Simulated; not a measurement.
# Zn5Ce, a composed functional: a self-consistent calculation at fixed positions

Program: an electronic-structure code (development build), plane waves with its own PAW datasets. The cell is strained, with displaced atoms. It was generated, and needn't be a real material.

## Input

Lengths are in Å, energies in eV and positions fractional. Keys for the starting density, mixing and convergence are left out.

```yaml
crystal:
  lattice:
    - [2.830401, 4.757859, 0.020976]
    - [-2.632833, 4.643792, 0.058569]
    - [-0.0296, 0.036161, 4.100287]
  atoms:
    - { symbol: Zn, position: [0.493659, 0.514053, 0.514461] }
    - { symbol: Zn, position: [0.503243, 0.005034, 0.488233] }
    - { symbol: Zn, position: [0.018379, 0.487941, 0.494473] }
    - { symbol: Ce, position: [0.986533, 0.010476, 0.990512] }
    - { symbol: Zn, position: [0.326838, 0.335443, 0.986293] }
    - { symbol: Zn, position: [0.667497, 0.654646, 0.989526] }
kpoints:
  mp_grid: { grid: [4, 4, 5], shift: [0.0, 0.0, 0.0] }
magnetization:
  spin_polarized: false
scf:
  occupations: { method: fermi_dirac, width: 0.0707 }
  lower_state_search: "off"
hamiltonian:
  pseudopotentials: { kind: paw }
  xc: { exchange: { slater: 0.54, rpbe: 0.46 }, correlation: lda }
basis:
  ecutwfc: 420
```

## Result

- Free energy: -23002.7377 eV per cell, -3833.7896 eV per atom (its zero depends on the PAW datasets)
- Energy extrapolated to zero smearing: -23002.6705 eV per cell
- Valence electrons: 72
- k-points at the start of the run: 42
- Spin: not polarised

Electrons near each atom are the smooth valence density's integral over a sphere (radii in Å: Zn 1.40, Ce 1.40). The spheres may overlap, only waves up to 11 Å⁻¹ are summed, and the values aren't ionic charges.

| Atom | Electrons |
|---|---|
| Zn 1 | 11.47 |
| Zn 2 | 11.45 |
| Zn 3 | 11.44 |
| Ce 4 | 9.31 |
| Zn 5 | 11.52 |
| Zn 6 | 11.47 |

Long-wave Fourier components of the smooth valence density, as its integral over the cell times exp(-iG·r), in electrons:

| h k l | d, Å | Re | Im |
|---|---|---|---|
| 1 0 0 | 4.809 | -12.2 | -0.88 |
| 1 1 0 | 4.697 | -12.2 | 0.11 |
| 0 1 0 | 4.636 | -13.3 | -1.06 |
| 0 0 1 | 4.099 | -2.92 | 1.72 |
| 1 0 -1 | 3.126 | 5.06 | 2.23 |
| 1 1 1 | 3.116 | 5.14 | 0.67 |
| 1 0 1 | 3.114 | 5.33 | 0.66 |
| 0 1 1 | 3.104 | 4.16 | -1.98 |
| 1 1 -1 | 3.062 | 5.07 | -2.06 |
| 0 1 -1 | 3.039 | 3.84 | 1.10 |
| 2 1 0 | 2.767 | 11.9 | 2.22 |
| 1 -1 0 | 2.730 | 11.7 | 2.81 |
| 1 2 0 | 2.668 | 11.4 | 3.13 |
| 2 0 0 | 2.404 | 16.7 | -1.22 |

This state isn't known to be the ground state.
